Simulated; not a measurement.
# Au2PrMg2, PBE +U: a self-consistent calculation at fixed positions

Program: an electronic-structure code (development build), plane waves with its own PAW datasets. The cell is a known structure type with other elements put in, then strained and with its atoms displaced. It was generated, and needn't be a real material.

## Input

Lengths are in Å, energies in eV and positions fractional. Keys for the starting density, mixing and convergence are left out.

```yaml
crystal:
  lattice:
    - [4.51022, -0.023676, 0.051494]
    - [-2.275614, 3.77828, -0.075267]
    - [0.083498, -0.09272, 7.425619]
  atoms:
    - { symbol: Au, position: [0.712173, 0.308855, 0.277374], spin: 0.0 }
    - { symbol: Au, position: [0.362013, 0.644129, 0.757828], spin: 0.0 }
    - { symbol: Pr, position: [0.98751, 0.017377, 0.003921], spin: 2.0 }
    - { symbol: Mg, position: [0.68089, 0.342344, 0.606428], spin: 0.0 }
    - { symbol: Mg, position: [0.32873, 0.688665, 0.385341], spin: 0.0 }
kpoints:
  mp_grid: { grid: [5, 5, 3], shift: [0.0, 0.0, 0.0] }
magnetization:
  spin_polarized: true
scf:
  occupations: { method: gaussian, width: 0.0413 }
hamiltonian:
  pseudopotentials: { kind: paw }
  xc: pbe
  hubbard:
    projectors: all-electron-ortho-atomic
    sites: [{ species: Pr, l: f, u: 4.99, j: 0.75 }]
basis:
  ecutwfc: 420
```

## Result

- Free energy: -37082.6429 eV per cell, -7416.5286 eV per atom (its zero depends on the PAW datasets)
- Energy extrapolated to zero smearing: -37082.6406 eV per cell
- Valence electrons: 71
- k-points at the start of the run: 38
- Spin: collinear
- Total spin moment of the cell: about 2.8 μB

Electrons near each atom are the smooth valence density's integral over a sphere (radii in Å: Au 1.40, Pr 1.40, Mg 1.40). The spheres may overlap, only waves up to 11 Å⁻¹ are summed, and the values aren't ionic charges. The spin moments are the program's own, from other spheres that don't overlap.

| Atom | Electrons | Spin moment, μB |
|---|---|---|
| Au 1 | 18.01 | 0.00 |
| Au 2 | 17.91 | 0.00 |
| Pr 3 | 10.48 | 2.52 |
| Mg 4 | 9.12 | 0.00 |
| Mg 5 | 9.15 | 0.00 |

Eigenvalues of the Hubbard occupation matrices (spin up; spin down):

- Pr 3 4f: 0.00 0.00 0.00 0.00 0.61 0.98 0.99; 0.00 0.00 0.00 0.00 0.00 0.00 0.00

Long-wave Fourier components of the smooth valence density, as its integral over the cell times exp(-iG·r), in electrons:

| h k l | d, Å | Re | Im |
|---|---|---|---|
| 0 0 1 | 7.422 | -5.30 | -0.40 |
| 1 -1 0 | 3.886 | -16.1 | 6.63 |
| 1 0 0 | 3.851 | -11.8 | 3.76 |
| 0 1 0 | 3.765 | -13.3 | -2.14 |
| 0 0 2 | 3.711 | -16.5 | 5.82 |
| 1 -1 1 | 3.490 | 2.73 | 12.5 |
| 1 0 1 | 3.427 | 25.7 | -7.74 |
| 1 0 -1 | 3.410 | -1.90 | 2.66 |
| 1 -1 -1 | 3.398 | 27.0 | -4.69 |
| 0 1 -1 | 3.393 | 25.9 | 5.83 |
| 0 1 1 | 3.324 | -1.27 | -2.64 |
| 1 -1 2 | 2.729 | 4.21 | -8.67 |
| 1 0 2 | 2.681 | 22.0 | -2.74 |
| 0 1 -2 | 2.677 | 22.8 | 1.01 |

A later search on this cell and these settings reached a lower state, so the state above isn't the ground state. An open f shell has many self-consistent states, and a run often ends in a higher one.
